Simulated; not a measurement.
# Pt3S4Sr2, r2SCAN: a self-consistent calculation at fixed positions

Program: an electronic-structure code (development build), plane waves with its own PAW datasets. The cell is a known structure type with other elements put in, at an estimated volume. It was generated, and needn't be a real material.

## Input

Lengths are in Å, energies in eV and positions fractional. Keys for the starting density, mixing and convergence are left out.

```yaml
crystal:
  lattice:
    - [-5.311294, 0.0, 3.125154]
    - [5.311294, 0.0, 3.125154]
    - [0.0, 6.651344, 3.125154]
  atoms:
    - { symbol: Pt, position: [0.0, 0.0, 0.0] }
    - { symbol: S, position: [0.719, 0.049, 0.232] }
    - { symbol: S, position: [0.281, 0.951, 0.768] }
    - { symbol: S, position: [0.951, 0.281, 0.768] }
    - { symbol: S, position: [0.049, 0.719, 0.232] }
    - { symbol: Pt, position: [0.0, 0.5, 0.0] }
    - { symbol: Pt, position: [0.5, 0.0, 0.0] }
    - { symbol: Sr, position: [0.658, 0.658, 0.684] }
    - { symbol: Sr, position: [0.342, 0.342, 0.316] }
kpoints:
  mp_grid: { grid: [4, 4, 3], shift: [0.0, 0.0, 0.5] }
magnetization:
  spin_polarized: false
scf:
  occupations: { method: gaussian, width: 0.0819 }
  lower_state_search: "off"
hamiltonian:
  pseudopotentials: { kind: paw }
  xc: r2scan
basis:
  ecutwfc: 500
```

## Result

- Free energy: -48350.8229 eV per cell, -5372.3137 eV per atom (its zero depends on the PAW datasets)
- Energy extrapolated to zero smearing: -48350.8149 eV per cell
- Valence electrons: 98
- k-points at the start of the run: 17
- Spin: not polarised

Electrons near each atom are the smooth valence density's integral over a sphere (radii in Å: Pt 1.40, S 1.32, Sr 1.40). The spheres may overlap, only waves up to 11 Å⁻¹ are summed, and the values aren't ionic charges.

| Atom | Electrons |
|---|---|
| Pt 1 | 17.29 |
| S 2 | 5.55 |
| S 3 | 5.55 |
| S 4 | 5.55 |
| S 5 | 5.55 |
| Pt 6 | 17.21 |
| Pt 7 | 17.21 |
| Sr 8 | 7.90 |
| Sr 9 | 7.90 |

Long-wave Fourier components of the smooth valence density, as its integral over the cell times exp(-iG·r), in electrons:

| h k l | d, Å | Re | Im |
|---|---|---|---|
| 0 0 1 | 6.651 | 44.1 | 0.00 |
| 1 -1 0 | 5.311 | -9.71 | 0.00 |
| 0 1 0 | 4.993 | 14.0 | 0.00 |
| 0 1 1 | 4.993 | 14.0 | 0.00 |
| 1 0 0 | 4.993 | 14.0 | 0.00 |
| 1 0 1 | 4.993 | 14.0 | 0.00 |
| 1 -1 1 | 4.150 | -19.4 | 0.00 |
| 1 -1 -1 | 4.150 | -19.4 | 0.00 |
| 0 1 2 | 3.424 | 18.6 | 0.00 |
| 0 1 -1 | 3.424 | 18.6 | 0.00 |
| 1 0 2 | 3.424 | 18.6 | 0.00 |
| 1 0 -1 | 3.424 | 18.6 | 0.00 |
| 0 0 2 | 3.326 | 16.8 | 0.00 |
| 1 1 1 | 3.125 | 9.13 | 0.00 |

This state isn't known to be the ground state.
